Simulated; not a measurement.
# Sr2Cr4, r2SCAN with spin-orbit coupling: a self-consistent calculation at fixed positions

Program: an electronic-structure code (development build), plane waves with its own PAW datasets. The cell is a known structure type with other elements put in, at an estimated volume. It was generated, and needn't be a real material.

## Input

Lengths are in Å, energies in eV and positions fractional. Keys for the starting density, mixing and convergence are left out.

```yaml
crystal:
  lattice:
    - [-2.253724, 3.576659, 3.774518]
    - [4.507448, 0.0, 0.0]
    - [2.253724, 3.576659, -3.774518]
  atoms:
    - { symbol: Sr, position: [0.3, 0.05, 0.2] }
    - { symbol: Sr, position: [0.7, 0.95, 0.8] }
    - { symbol: Cr, position: [0.89, 0.335, 0.22], spin: 3, spin_axis: [0.39767, 0.6311, -0.66601] }
    - { symbol: Cr, position: [0.28, 0.335, 0.61], spin: -3, spin_axis: [0.39767, 0.6311, -0.66601] }
    - { symbol: Cr, position: [0.11, 0.665, 0.78], spin: 3, spin_axis: [0.39767, 0.6311, -0.66601] }
    - { symbol: Cr, position: [0.72, 0.665, 0.39], spin: -3, spin_axis: [0.39767, 0.6311, -0.66601] }
kpoints:
  mp_grid: { grid: [4, 5, 4], shift: [0.0, 0.0, 0.0] }
magnetization:
  noncollinear: true
  spin_orbit: true
scf:
  occupations: { method: fermi_dirac }
hamiltonian:
  pseudopotentials: { kind: paw_fr }
  xc: r2scan
basis:
  ecutwfc: 500
```

## Result

- Free energy: -20623.5945 eV per cell, -3437.2658 eV per atom (its zero depends on the PAW datasets)
- Energy extrapolated to zero smearing: -20623.5299 eV per cell
- Valence electrons: 76
- k-points at the start of the run: 42
- Spin: spinor wavefunctions
- Total spin moment of the cell: about (0.0, 0.0, 0.0) μB

Electrons near each atom are the smooth valence density's integral over a sphere (radii in Å: Sr 1.40, Cr 1.40). The spheres may overlap, only waves up to 11 Å⁻¹ are summed, and the values aren't ionic charges. The spin moments are the program's own, under a smooth weight round each atom that overlaps its neighbours', so an atom can show some of a neighbour's spin and they needn't add up to the total.

| Atom | Electrons | Spin moment (x, y, z), μB |
|---|---|---|
| Sr 1 | 8.24 | 0.00, 0.00, 0.00 |
| Sr 2 | 8.24 | 0.00, 0.00, 0.00 |
| Cr 3 | 13.26 | 1.34, 2.12, -2.24 |
| Cr 4 | 13.26 | -1.34, -2.12, 2.24 |
| Cr 5 | 13.26 | 1.34, 2.12, -2.24 |
| Cr 6 | 13.26 | -1.34, -2.12, 2.24 |

Long-wave Fourier components of the smooth valence density, as its integral over the cell times exp(-iG·r), in electrons:

| h k l | d, Å | Re | Im |
|---|---|---|---|
| 0 0 1 | 5.192 | -9.56 | 0.00 |
| 1 0 0 | 5.192 | 9.56 | 0.00 |
| 0 1 0 | 3.870 | -10.5 | 0.00 |
| 1 -1 -1 | 3.870 | -10.5 | 0.00 |
| 1 0 -1 | 3.775 | -11.3 | 0.00 |
| 1 0 1 | 3.577 | 20.9 | 0.00 |
| 0 1 -1 | 2.683 | 15.0 | 0.00 |
| 1 1 0 | 2.683 | -15.0 | 0.00 |
| 1 -1 -2 | 2.683 | 15.0 | 0.00 |
| 2 -1 -1 | 2.683 | -15.0 | 0.00 |
| 0 1 2 | 2.627 | -20.7 | 0.00 |
| 1 1 1 | 2.627 | -20.7 | 0.00 |
| 1 -1 1 | 2.627 | -20.7 | 0.00 |
| 2 -1 0 | 2.627 | -20.7 | 0.00 |

This state isn't known to be the ground state.
